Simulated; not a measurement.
# Si4Sr4Gd4, BLYP: a self-consistent calculation at fixed positions

Program: an electronic-structure code (development build), plane waves with its own PAW datasets. The cell is a known structure type with other elements put in, then strained and with its atoms displaced. It was generated, and needn't be a real material.

## Input

Lengths are in Å, energies in eV and positions fractional. Keys for the starting density, mixing and convergence are left out.

```yaml
crystal:
  lattice:
    - [8.25015, 0.000683, 0.365688]
    - [0.000417, 5.200817, 0.011194]
    - [0.413586, 0.020762, 9.463195]
  atoms:
    - { symbol: Si, position: [0.288639, 0.250799, 0.422973] }
    - { symbol: Si, position: [0.23367, 0.741068, 0.93458] }
    - { symbol: Si, position: [0.772444, 0.255104, 0.100605] }
    - { symbol: Si, position: [0.750263, 0.748036, 0.582923] }
    - { symbol: Sr, position: [0.008062, 0.215033, 0.697895] }
    - { symbol: Sr, position: [0.4666, 0.786247, 0.181048] }
    - { symbol: Sr, position: [0.486316, 0.277301, 0.83639] }
    - { symbol: Sr, position: [0.992344, 0.734494, 0.31251] }
    - { symbol: Gd, position: [0.149328, 0.227122, 0.085867] }
    - { symbol: Gd, position: [0.366704, 0.671825, 0.570598] }
    - { symbol: Gd, position: [0.632651, 0.280848, 0.423891] }
    - { symbol: Gd, position: [0.864484, 0.725951, 0.931337] }
kpoints:
  mp_grid: { grid: [3, 4, 2], shift: [0.0, 0.0, 0.5] }
magnetization:
  spin_polarized: false
scf:
  occupations: { method: fermi_dirac, width: 0.0117 }
  lower_state_search: "off"
hamiltonian:
  pseudopotentials: { kind: paw }
  xc: blyp
basis:
  ecutwfc: 420
```

## Result

- Free energy: -54175.3864 eV per cell, -4514.6155 eV per atom (its zero depends on the PAW datasets)
- Energy extrapolated to zero smearing: -54175.3861 eV per cell
- Valence electrons: 128
- k-points at the start of the run: 12
- Spin: not polarised

Electrons near each atom are the smooth valence density's integral over a sphere (radii in Å: Si 1.40, Sr 1.40, Gd 1.40). The spheres may overlap, only waves up to 11 Å⁻¹ are summed, and the values aren't ionic charges.

| Atom | Electrons |
|---|---|
| Si 1 | 3.22 |
| Si 2 | 3.18 |
| Si 3 | 3.11 |
| Si 4 | 3.08 |
| Sr 5 | 8.00 |
| Sr 6 | 8.02 |
| Sr 7 | 8.01 |
| Sr 8 | 8.02 |
| Gd 9 | 15.90 |
| Gd 10 | 15.91 |
| Gd 11 | 15.88 |
| Gd 12 | 15.86 |

Long-wave Fourier components of the smooth valence density, as its integral over the cell times exp(-iG·r), in electrons:

| h k l | d, Å | Re | Im |
|---|---|---|---|
| 0 0 1 | 9.435 | 1.53 | -2.98 |
| 1 0 0 | 8.226 | -1.30 | -3.42 |
| 1 0 1 | 6.489 | 23.2 | -0.82 |
| 1 0 -1 | 5.947 | 25.0 | -1.96 |
| 0 1 0 | 5.201 | -8.88 | -1.44 |
| 0 0 2 | 4.718 | 20.2 | -0.32 |
| 0 1 1 | 4.563 | 2.76 | -2.91 |
| 0 1 -1 | 4.546 | 12.8 | 4.75 |
| 1 -1 0 | 4.396 | 8.32 | -3.23 |
| 1 1 0 | 4.396 | 4.27 | 2.13 |
| 1 0 2 | 4.257 | -29.8 | -0.56 |
| 2 0 0 | 4.113 | 7.51 | 5.34 |
| 1 1 1 | 4.064 | -34.1 | -2.60 |
| 1 -1 1 | 4.053 | 16.0 | 0.07 |

A later search on this cell and these settings reached a state 1.0 meV per atom lower, so the state above isn't the ground state.
